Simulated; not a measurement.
# V2Cl2Ga2, r2SCAN +U: a self-consistent calculation at fixed positions

Program: an electronic-structure code (development build), plane waves with its own PAW datasets. The cell is a known structure type with other elements put in, at an estimated volume. It was generated, and needn't be a real material.

## Input

Lengths are in Å, energies in eV and positions fractional. Keys for the starting density, mixing and convergence are left out.

```yaml
crystal:
  lattice:
    - [4.045928, 0.0, 0.0]
    - [0.0, 3.532159, 0.0]
    - [0.0, 0.0, 8.466479]
  atoms:
    - { symbol: V, position: [0.0, 0.5, 0.1148] }
    - { symbol: V, position: [0.5, 0.0, 0.8852] }
    - { symbol: Cl, position: [0.0, 0.0, 0.3279] }
    - { symbol: Cl, position: [0.5, 0.5, 0.6721] }
    - { symbol: Ga, position: [0.0, 0.0, 0.9542] }
    - { symbol: Ga, position: [0.5, 0.5, 0.0458] }
kpoints:
  mp_grid: { grid: [5, 5, 2], shift: [0.0, 0.5, 0.5] }
magnetization:
  spin_polarized: false
scf:
  occupations: { method: methfessel_paxton, width: 0.2697 }
  lower_state_search: "off"
hamiltonian:
  pseudopotentials: { kind: paw }
  xc: r2scan
  hubbard:
    projectors: all-electron-ortho-atomic
    sites: [{ species: V, l: d, u_eff: 2.13 }]
basis:
  ecutwfc: 500
```

## Result

- Free energy: -15573.7607 eV per cell, -2595.6268 eV per atom (its zero depends on the PAW datasets)
- Energy extrapolated to zero smearing: -15573.7546 eV per cell
- Valence electrons: 66
- k-points at the start of the run: 9
- Spin: not polarised

Electrons near each atom are the smooth valence density's integral over a sphere (radii in Å: V 1.40, Cl 1.28, Ga 1.40). The spheres may overlap, only waves up to 11 Å⁻¹ are summed, and the values aren't ionic charges.

| Atom | Electrons |
|---|---|
| V 1 | 12.90 |
| V 2 | 12.90 |
| Cl 3 | 6.19 |
| Cl 4 | 6.19 |
| Ga 5 | 13.27 |
| Ga 6 | 13.27 |

Eigenvalues of the Hubbard occupation matrices (for one spin):

- V 1 3d: 0.28 0.33 0.34 0.36 0.72
- V 2 3d: 0.28 0.33 0.34 0.36 0.72

Long-wave Fourier components of the smooth valence density, as its integral over the cell times exp(-iG·r), in electrons:

| h k l | d, Å | Re | Im |
|---|---|---|---|
| 0 0 1 | 8.466 | 35.7 | 0.00 |
| 0 0 2 | 4.233 | 15.2 | 0.00 |
| 1 0 1 | 3.651 | 0.00 | -14.3 |
| 1 0 -1 | 3.651 | 0.00 | 14.3 |
| 0 1 1 | 3.260 | 0.00 | 10.0 |
| 0 1 -1 | 3.260 | 0.00 | -10.0 |
| 1 0 2 | 2.925 | 0.00 | -0.93 |
| 1 0 -2 | 2.925 | 0.00 | 0.93 |
| 0 0 3 | 2.822 | 9.22 | 0.00 |
| 0 1 2 | 2.712 | 0.00 | 29.6 |
| 0 1 -2 | 2.712 | 0.00 | -29.6 |
| 1 1 0 | 2.661 | 7.52 | 0.00 |
| 1 -1 0 | 2.661 | 7.52 | 0.00 |
| 1 1 1 | 2.538 | 2.38 | 0.00 |

This state isn't known to be the ground state.
